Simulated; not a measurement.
# K2Ag2Ir2S6, r2SCAN: a self-consistent calculation at fixed positions

Program: an electronic-structure code (development build), plane waves with its own PAW datasets. The cell is a known structure type with other elements put in, then strained and with its atoms displaced. It was generated, and needn't be a real material.

## Input

Lengths are in Å, energies in eV and positions fractional. Keys for the starting density, mixing and convergence are left out.

```yaml
crystal:
  lattice:
    - [4.108537, -0.00727, -0.141966]
    - [2.066801, -6.996785, -0.199895]
    - [0.36465, -0.192082, -10.1596]
  atoms:
    - { symbol: K, position: [0.737406, 0.486416, 0.758817] }
    - { symbol: K, position: [0.220666, 0.474885, 0.25828] }
    - { symbol: Ag, position: [0.479446, 0.097542, 0.746269] }
    - { symbol: Ag, position: [0.582539, 0.883557, 0.240235] }
    - { symbol: Ir, position: [0.982503, 0.035891, 0.999296] }
    - { symbol: Ir, position: [0.974791, 0.004331, 0.47541] }
    - { symbol: S, position: [0.047039, 0.853624, 0.749176] }
    - { symbol: S, position: [0.93502, 0.148233, 0.251689] }
    - { symbol: S, position: [0.322094, 0.263718, 0.961075] }
    - { symbol: S, position: [0.624603, 0.771855, 0.460352] }
    - { symbol: S, position: [0.575903, 0.742932, 0.014247] }
    - { symbol: S, position: [0.394019, 0.237457, 0.531676] }
kpoints:
  mp_grid: { grid: [5, 3, 2], shift: [0.5, 0.5, 0.0] }
magnetization:
  spin_polarized: false
scf:
  occupations: { method: fermi_dirac }
  lower_state_search: "off"
hamiltonian:
  pseudopotentials: { kind: paw }
  xc: r2scan
basis:
  ecutwfc: 500
```

## Result

- Free energy: -47626.7073 eV per cell, -3968.8923 eV per atom (its zero depends on the PAW datasets)
- Energy extrapolated to zero smearing: -47626.5444 eV per cell
- Valence electrons: 126
- k-points at the start of the run: 16
- Spin: not polarised

Electrons near each atom are the smooth valence density's integral over a sphere (radii in Å: K 1.40, Ag 1.40, Ir 1.40, S 1.32). The spheres may overlap, only waves up to 11 Å⁻¹ are summed, and the values aren't ionic charges.

| Atom | Electrons |
|---|---|
| K 1 | 7.83 |
| K 2 | 7.84 |
| Ag 3 | 18.12 |
| Ag 4 | 18.07 |
| Ir 5 | 15.45 |
| Ir 6 | 15.56 |
| S 7 | 5.10 |
| S 8 | 5.23 |
| S 9 | 5.21 |
| S 10 | 5.24 |
| S 11 | 5.07 |
| S 12 | 5.23 |

Long-wave Fourier components of the smooth valence density, as its integral over the cell times exp(-iG·r), in electrons:

| h k l | d, Å | Re | Im |
|---|---|---|---|
| 0 0 1 | 10.136 | 0.93 | -1.79 |
| 0 1 0 | 6.989 | 48.5 | -4.10 |
| 0 1 1 | 5.857 | 14.8 | -2.70 |
| 0 1 -1 | 5.657 | -17.6 | -0.54 |
| 0 0 2 | 5.068 | -11.7 | 4.85 |
| 0 1 2 | 4.177 | 9.19 | -2.07 |
| 0 1 -2 | 4.032 | 8.16 | -3.31 |
| 1 1 0 | 3.937 | -8.41 | 2.99 |
| 1 0 0 | 3.933 | -6.25 | 7.81 |
| 1 1 1 | 3.770 | -3.24 | -3.85 |
| 1 0 1 | 3.739 | 2.06 | -6.19 |
| 1 0 -1 | 3.598 | -1.63 | 3.73 |
| 1 1 -1 | 3.577 | 3.78 | -7.50 |
| 0 2 0 | 3.495 | 23.7 | -1.42 |

This state isn't known to be the ground state.
